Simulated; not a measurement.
# Si2Mg4, a composed functional: a self-consistent calculation at fixed positions

Program: an electronic-structure code (development build), plane waves with its own PAW datasets. The cell is strained, with displaced atoms. It was generated, and needn't be a real material.

## Input

Lengths are in Å, energies in eV and positions fractional. Keys for the starting density, mixing and convergence are left out.

```yaml
crystal:
  lattice:
    - [-3.182282, -0.016701, 3.176675]
    - [3.192997, 0.043206, 3.18739]
    - [0.059907, 6.39079, 0.026506]
  atoms:
    - { symbol: Si, position: [0.037052, 0.030767, 0.022635] }
    - { symbol: Si, position: [0.418168, 0.499293, 0.538355] }
    - { symbol: Mg, position: [0.943555, 0.452246, 0.234817] }
    - { symbol: Mg, position: [0.499966, 0.960017, 0.738968] }
    - { symbol: Mg, position: [0.964156, 0.459982, 0.759075] }
    - { symbol: Mg, position: [0.5111, 0.932971, 0.189547] }
kpoints:
  mp_grid: { grid: [4, 4, 3], shift: [0.0, 0.0, 0.0] }
magnetization:
  spin_polarized: false
scf:
  occupations: { method: tetrahedron }
  lower_state_search: "off"
hamiltonian:
  pseudopotentials: { kind: paw }
  xc: { exchange: slater, correlation: pbe }
basis:
  ecutwfc: 420
```

## Result

- Free energy: -8745.2015 eV per cell, -1457.5336 eV per atom (its zero depends on the PAW datasets)
- Valence electrons: 48
- k-points at the start of the run: 26
- Spin: not polarised

Electrons near each atom are the smooth valence density's integral over a sphere (radii in Å: Si 1.40, Mg 1.40). The spheres may overlap, only waves up to 11 Å⁻¹ are summed, and the values aren't ionic charges.

| Atom | Electrons |
|---|---|
| Si 1 | 3.39 |
| Si 2 | 3.21 |
| Mg 3 | 8.99 |
| Mg 4 | 9.02 |
| Mg 5 | 9.05 |
| Mg 6 | 9.04 |

Long-wave Fourier components of the smooth valence density, as its integral over the cell times exp(-iG·r), in electrons:

| h k l | d, Å | Re | Im |
|---|---|---|---|
| 0 0 1 | 6.390 | 4.11 | 0.98 |
| 0 1 0 | 4.511 | -0.36 | 0.44 |
| 1 0 0 | 4.496 | -0.43 | 3.52 |
| 0 1 1 | 3.719 | 5.06 | 0.37 |
| 1 0 -1 | 3.690 | 0.40 | 1.91 |
| 1 0 1 | 3.664 | 3.55 | 0.08 |
| 0 1 -1 | 3.652 | 3.70 | 0.24 |
| 0 0 2 | 3.195 | -24.4 | -7.61 |
| 1 -1 0 | 3.187 | -25.5 | 5.64 |
| 1 1 0 | 3.182 | -23.7 | -12.0 |
| 1 -1 -1 | 2.874 | -3.35 | 1.65 |
| 1 1 1 | 2.858 | -4.43 | -3.45 |
| 1 1 -1 | 2.839 | -1.07 | -0.89 |
| 1 -1 1 | 2.831 | -2.08 | -0.38 |

This state isn't known to be the ground state.
